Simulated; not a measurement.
# MnO3La, a composed functional: a self-consistent calculation at fixed positions

Program: an electronic-structure code (development build), plane waves with its own PAW datasets. The cell is a known structure type with other elements put in, then strained and with its atoms displaced. It was generated, and needn't be a real material.

## Input

Lengths are in Å, energies in eV and positions fractional. Keys for the starting density, mixing and convergence are left out.

```yaml
crystal:
  lattice:
    - [3.818806, 0.003207, 0.002692]
    - [0.003207, 3.834319, -0.002083]
    - [0.002692, -0.002083, 3.824687]
  atoms:
    - { symbol: Mn, position: [0.501332, 0.494602, 0.497826], spin: 4.5 }
    - { symbol: O, position: [0.493325, 0.501139, 0.003279] }
    - { symbol: O, position: [0.001687, 0.515442, 0.504945] }
    - { symbol: O, position: [0.498384, 0.002351, 0.484256] }
    - { symbol: La, position: [0.999392, 0.993299, 0.991004] }
kpoints:
  mp_grid: { grid: [3, 3, 3], shift: [0, 0, 0] }
magnetization:
  spin_polarized: true
scf:
  occupations: { method: fermi_dirac }
hamiltonian:
  pseudopotentials: { kind: paw }
  xc:
    exchange: pbe
    correlation: pbe
    exx: [{ coeff: 0.298, omega: 1.033 }, { coeff: 0.111 }]
basis:
  ecutwfc: 420
```

## Result

The hybrid ran on the mesh above. Its free energy and density were then corrected to a 5×5×5 mesh, by adding the change that a PBE run showed between the two meshes.

- Free energy: -11859.5616 eV per cell, -2371.9123 eV per atom (its zero depends on the PAW datasets)
- Valence electrons: 44
- k-points at the start of the run: 14
- Spin: collinear
- Total spin moment of the cell: about 3.9 μB

Electrons near each atom are the smooth valence density's integral over a sphere (radii in Å: Mn 1.40, O 0.95, La 1.40). The spheres may overlap, only waves up to 11 Å⁻¹ are summed, and the values aren't ionic charges. The spin moments are the program's own, from other spheres that don't overlap.

| Atom | Electrons | Spin moment, μB |
|---|---|---|
| Mn 1 | 15.84 | 3.32 |
| O 2 | 5.80 | 0.01 |
| O 3 | 5.80 | 0.01 |
| O 4 | 5.79 | 0.01 |
| La 5 | 8.09 | 0.01 |

Long-wave Fourier components of the smooth valence density, as the integral over the cell of the density times exp(-iG·r), in electrons:

| h k l | d, Å | Re | Im |
|---|---|---|---|
| 0 1 0 | 3.834 | -11.1 | 0.31 |
| 0 0 1 | 3.825 | -11.1 | -0.29 |
| 1 0 0 | 3.819 | -11.1 | -0.20 |
| 0 1 -1 | 2.709 | 8.71 | 0.30 |
| 1 1 0 | 2.708 | 8.70 | 1.03 |
| 0 1 1 | 2.706 | 8.64 | 0.00 |
| 1 0 1 | 2.704 | 8.64 | 0.80 |
| 1 -1 0 | 2.704 | 8.67 | -0.80 |
| 1 0 -1 | 2.700 | 8.65 | -1.12 |
| 1 1 1 | 2.210 | 4.13 | -0.23 |
| 1 1 -1 | 2.210 | 4.14 | -0.56 |
| 1 -1 1 | 2.209 | 4.15 | 1.00 |
| 1 -1 -1 | 2.206 | 4.12 | 0.67 |
| 0 2 0 | 1.917 | 16.9 | -0.10 |

This state isn't known to be the ground state. The atoms' spin moments are those before the correction to the finer mesh.
